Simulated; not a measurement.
# IrLiIn2, HSE06 with spin-orbit coupling: a self-consistent calculation at fixed positions

Program: an electronic-structure code (development build), plane waves with its own PAW datasets. The cell is strained, with displaced atoms. It was generated, and needn't be a real material.

## Input

Lengths are in Å, energies in eV and positions fractional. Keys for the starting density, mixing and convergence are left out.

```yaml
crystal:
  lattice:
    - [0.005876, 3.215078, 3.212742]
    - [3.208037, 0.007132, 3.211486]
    - [3.212372, 3.218157, 0.002797]
  atoms:
    - { symbol: Ir, position: [0.01016, 0.991886, 0.9913] }
    - { symbol: Li, position: [0.464864, 0.520568, 0.516839] }
    - { symbol: In, position: [0.237276, 0.280008, 0.23828] }
    - { symbol: In, position: [0.796628, 0.704444, 0.722063] }
kpoints:
  mp_grid: { grid: [3, 3, 3], shift: [0, 0, 0] }
magnetization:
  noncollinear: true
  spin_orbit: true
scf:
  occupations: { method: fermi_dirac }
hamiltonian:
  pseudopotentials: { kind: paw_fr }
  xc: hse06
basis:
  ecutwfc: 420
```

## Result

The hybrid ran on the mesh above. Its free energy and density were then corrected to a 5×5×5 mesh, by adding the change that a PBE run showed between the two meshes.

- Free energy: -23352.7230 eV per cell, -5838.1807 eV per atom (its zero depends on the PAW datasets)
- Valence electrons: 46
- k-points at the start of the run: 14
- Spin: spinor wavefunctions, with every site's spin moment under 0.01 μB

Electrons near each atom are the smooth valence density's integral over a sphere (radii in Å: Ir 1.40, Li 1.40, In 1.40). The spheres may overlap, only waves up to 11 Å⁻¹ are summed, and the values aren't ionic charges.

| Atom | Electrons |
|---|---|
| Ir 1 | 16.11 |
| Li 2 | 2.97 |
| In 3 | 11.65 |
| In 4 | 11.66 |

Long-wave Fourier components of the smooth valence density, as its integral over the cell times exp(-iG·r), in electrons:

| h k l | d, Å | Re | Im |
|---|---|---|---|
| 1 1 1 | 3.713 | 11.7 | 0.65 |
| 0 0 1 | 3.709 | 8.98 | 0.77 |
| 1 0 0 | 3.704 | 13.2 | -1.59 |
| 0 1 0 | 3.702 | 5.72 | 0.69 |
| 1 0 1 | 3.213 | -3.25 | -0.16 |
| 1 1 0 | 3.211 | -3.37 | 0.97 |
| 0 1 1 | 3.207 | -2.61 | -1.99 |
| 1 1 2 | 2.273 | 19.4 | 2.60 |
| 2 1 1 | 2.273 | 19.8 | -0.28 |
| 0 1 -1 | 2.270 | 19.5 | -0.90 |
| 1 2 1 | 2.270 | 19.0 | 1.64 |
| 1 0 -1 | 2.269 | 19.0 | -2.82 |
| 1 -1 0 | 2.266 | 18.5 | -1.83 |
| 2 1 2 | 1.940 | 4.16 | 0.05 |

This state isn't known to be the ground state.
